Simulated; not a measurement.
# Ag2Si2Eu, r2SCAN: a self-consistent calculation at fixed positions

Program: an electronic-structure code (development build), plane waves with its own PAW datasets. The cell matches entry 1509795 of the Crystallography Open Database, at 0.961 times its volume per atom.

## Input

Lengths are in Å, energies in eV and positions fractional. Keys for the starting density, mixing and convergence are left out.

```yaml
crystal:
  lattice:
    - [-2.12589491, 2.12589491, 5.17536264]
    - [2.12589491, -2.12589491, 5.17536264]
    - [2.12589491, 2.12589491, -5.17536264]
  atoms:
    - { symbol: Ag, position: [0.75, 0.25, 0.5] }
    - { symbol: Ag, position: [0.25, 0.75, 0.5] }
    - { symbol: Si, position: [0.378, 0.378, 0.0] }
    - { symbol: Si, position: [0.622, 0.622, 0.0] }
    - { symbol: Eu, position: [0.0, 0.0, 0.0] }
kpoints:
  mp_grid: { grid: [5, 5, 6], shift: [0.0, 0.0, 0.0] }
magnetization:
  spin_polarized: false
scf:
  occupations: { method: fermi_dirac }
  lower_state_search: standard
hamiltonian:
  pseudopotentials: { kind: paw }
  xc: r2scan
basis:
  ecutwfc: 500
```

## Result

- Free energy: -25260.5891 eV per cell, -5052.1178 eV per atom (its zero depends on the PAW datasets)
- Energy extrapolated to zero smearing: -25260.5289 eV per cell
- Valence electrons: 63
- k-points at the start of the run: 48
- Spin: not polarised

Electrons near each atom are the smooth valence density's integral over a sphere (radii in Å: Ag 1.40, Si 1.40, Eu 1.40). The spheres may overlap, only waves up to 11 Å⁻¹ are summed, and the values aren't ionic charges.

| Atom | Electrons |
|---|---|
| Ag 1 | 18.39 |
| Ag 2 | 18.39 |
| Si 3 | 3.50 |
| Si 4 | 3.50 |
| Eu 5 | 14.67 |

Long-wave Fourier components of the smooth valence density, as the integral over the cell of the density times exp(-iG·r), in electrons:

| h k l | d, Å | Re | Im |
|---|---|---|---|
| 1 1 -1 | 5.175 | -18.9 | 0.00 |
| 0 1 0 | 3.933 | 8.95 | 0.00 |
| 0 1 -1 | 3.933 | 8.95 | 0.00 |
| 1 0 0 | 3.933 | 8.95 | 0.00 |
| 1 0 -1 | 3.933 | 8.95 | 0.00 |
| 0 0 1 | 3.006 | -13.6 | 0.00 |
| 1 -1 0 | 3.006 | -13.6 | 0.00 |
| 1 2 -2 | 2.679 | 9.54 | 0.00 |
| 1 2 -1 | 2.679 | 9.54 | 0.00 |
| 2 1 -2 | 2.679 | 9.54 | 0.00 |
| 2 1 -1 | 2.679 | 9.54 | 0.00 |
| 0 2 -1 | 2.600 | 30.8 | 0.00 |
| 1 1 0 | 2.600 | 30.8 | 0.00 |
| 1 1 -2 | 2.600 | 30.8 | 0.00 |

This state isn't known to be the ground state. Spin polarisation was switched off, and a magnetic state may lie much lower.
